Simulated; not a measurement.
# I8, r2SCAN: a self-consistent calculation at fixed positions

Program: an electronic-structure code (development build), plane waves with its own PAW datasets. The cell is a known structure type with other elements put in, at an estimated volume, with no exact symmetry. It was generated, and needn't be a real material.

## Input

Lengths are in Å, energies in eV and positions fractional. Keys for the starting density, mixing and convergence are left out.

```yaml
crystal:
  lattice:
    - [6.29803999, -0.08022839, 0.00034377]
    - [-2.94028356, 7.61461139, 4.60301126]
    - [1.01248736, -3.87538011, 4.59698126]
  atoms:
    - { symbol: I, position: [0.017503, 0.17586, 0.865138] }
    - { symbol: I, position: [0.982162, 0.824791, 0.21021] }
    - { symbol: I, position: [0.300256, 0.174872, 0.177606] }
    - { symbol: I, position: [0.765915, 0.883694, 0.83292] }
    - { symbol: I, position: [0.275187, 0.44243, 0.724846] }
    - { symbol: I, position: [0.710843, 0.543139, 0.240641] }
    - { symbol: I, position: [0.223657, 0.818056, 0.469407] }
    - { symbol: I, position: [0.737293, 0.176889, 0.510936] }
kpoints:
  mp_grid: { grid: [3, 2, 3], shift: [0.0, 0.5, 0.0] }
magnetization:
  spin_polarized: false
scf:
  occupations: { method: cold, width: 0.0556 }
  lower_state_search: "off"
hamiltonian:
  pseudopotentials: { kind: paw }
  xc: r2scan
basis:
  ecutwfc: 500
```

## Result

- Free energy: -60220.6525 eV per cell, -7527.5816 eV per atom (its zero depends on the PAW datasets)
- Energy extrapolated to zero smearing: -60220.6525 eV per cell
- Valence electrons: 136
- k-points at the start of the run: 9
- Spin: not polarised

Electrons near each atom are the smooth valence density's integral over a sphere (radii in Å: I 1.40). The spheres may overlap, only waves up to 11 Å⁻¹ are summed, and the values aren't ionic charges.

| Atom | Electrons |
|---|---|
| I 1 | 15.04 |
| I 2 | 15.18 |
| I 3 | 15.04 |
| I 4 | 15.16 |
| I 5 | 15.10 |
| I 6 | 15.05 |
| I 7 | 15.24 |
| I 8 | 15.04 |

Long-wave Fourier components of the smooth valence density, as its integral over the cell times exp(-iG·r), in electrons:

| h k l | d, Å | Re | Im |
|---|---|---|---|
| 0 1 0 | 8.762 | 16.6 | -4.81 |
| 0 0 1 | 5.934 | -3.57 | -5.39 |
| 1 0 0 | 5.917 | 20.9 | 0.64 |
| 1 -1 0 | 5.772 | 25.3 | -3.05 |
| 0 1 -1 | 5.302 | -11.0 | -6.50 |
| 1 -1 1 | 4.672 | -21.7 | 4.53 |
| 0 1 1 | 4.599 | 16.0 | -2.92 |
| 1 0 1 | 4.463 | 11.5 | 5.36 |
| 0 2 0 | 4.381 | -16.7 | 3.82 |
| 1 1 0 | 4.337 | 9.08 | 11.5 |
| 1 -2 0 | 4.170 | -26.7 | 2.85 |
| 1 0 -1 | 3.962 | 6.92 | 0.19 |
| 1 -2 1 | 3.850 | 29.1 | 11.6 |
| 0 2 -1 | 3.813 | 19.8 | -11.8 |

This state isn't known to be the ground state.
